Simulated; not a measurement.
# Sr2ZrO4, r2SCAN: a self-consistent calculation at fixed positions

Program: an electronic-structure code (development build), plane waves with its own PAW datasets. The cell is disordered. It was generated, and needn't be a real material.

## Input

Lengths are in Å, energies in eV and positions fractional. Keys for the starting density, mixing and convergence are left out.

```yaml
crystal:
  lattice:
    - [6.100131, -0.176646, -0.87673]
    - [0.319316, 3.824027, -0.304166]
    - [-0.594937, 0.569064, 4.607285]
  atoms:
    - { symbol: Sr, position: [0.074418, 0.239295, 0.789475] }
    - { symbol: Sr, position: [0.91382, 0.757924, 0.231375] }
    - { symbol: Zr, position: [0.528513, 0.023834, 0.672674] }
    - { symbol: O, position: [0.511059, 0.715167, 0.098813] }
    - { symbol: O, position: [0.671729, 0.515445, 0.523137] }
    - { symbol: O, position: [0.187404, 0.219932, 0.329517] }
    - { symbol: O, position: [0.39691, 0.38444, 0.221611] }
kpoints:
  mp_grid: { grid: [3, 5, 4], shift: [0.0, 0.0, 0.5] }
magnetization:
  spin_polarized: false
scf:
  occupations: { method: fermi_dirac }
  lower_state_search: "off"
hamiltonian:
  pseudopotentials: { kind: paw }
  xc: r2scan
basis:
  ecutwfc: 500
```

## Result

- Free energy: -13575.2295 eV per cell, -1939.3185 eV per atom (its zero depends on the PAW datasets)
- Energy extrapolated to zero smearing: -13575.1830 eV per cell
- Valence electrons: 56
- k-points at the start of the run: 30
- Spin: not polarised

Electrons near each atom are the smooth valence density's integral over a sphere (radii in Å: Sr 1.40, Zr 1.40, O 0.95). The spheres may overlap, only waves up to 11 Å⁻¹ are summed, and the values aren't ionic charges.

| Atom | Electrons |
|---|---|
| Sr 1 | 8.28 |
| Sr 2 | 8.26 |
| Zr 3 | 9.84 |
| O 4 | 5.60 |
| O 5 | 5.63 |
| O 6 | 5.72 |
| O 7 | 5.57 |

Long-wave Fourier components of the smooth valence density, as its integral over the cell times exp(-iG·r), in electrons:

| h k l | d, Å | Re | Im |
|---|---|---|---|
| 1 0 0 | 5.920 | -6.28 | -0.91 |
| 0 0 1 | 4.501 | -3.95 | -4.89 |
| 1 0 -1 | 4.171 | 5.23 | -1.67 |
| 0 1 0 | 3.836 | -0.81 | -3.89 |
| 1 1 0 | 3.338 | -11.3 | -5.33 |
| 1 0 1 | 3.189 | -2.11 | -3.90 |
| 1 -1 0 | 3.113 | 11.9 | 1.51 |
| 0 1 1 | 2.998 | 5.78 | 12.1 |
| 2 0 0 | 2.960 | 9.96 | -4.96 |
| 2 0 -1 | 2.856 | -4.38 | 2.23 |
| 0 1 -1 | 2.848 | -4.86 | -2.76 |
| 1 1 -1 | 2.832 | -3.63 | 2.90 |
| 1 -1 -1 | 2.816 | 4.74 | 20.2 |
| 1 1 1 | 2.552 | 7.56 | -0.44 |

This state isn't known to be the ground state.
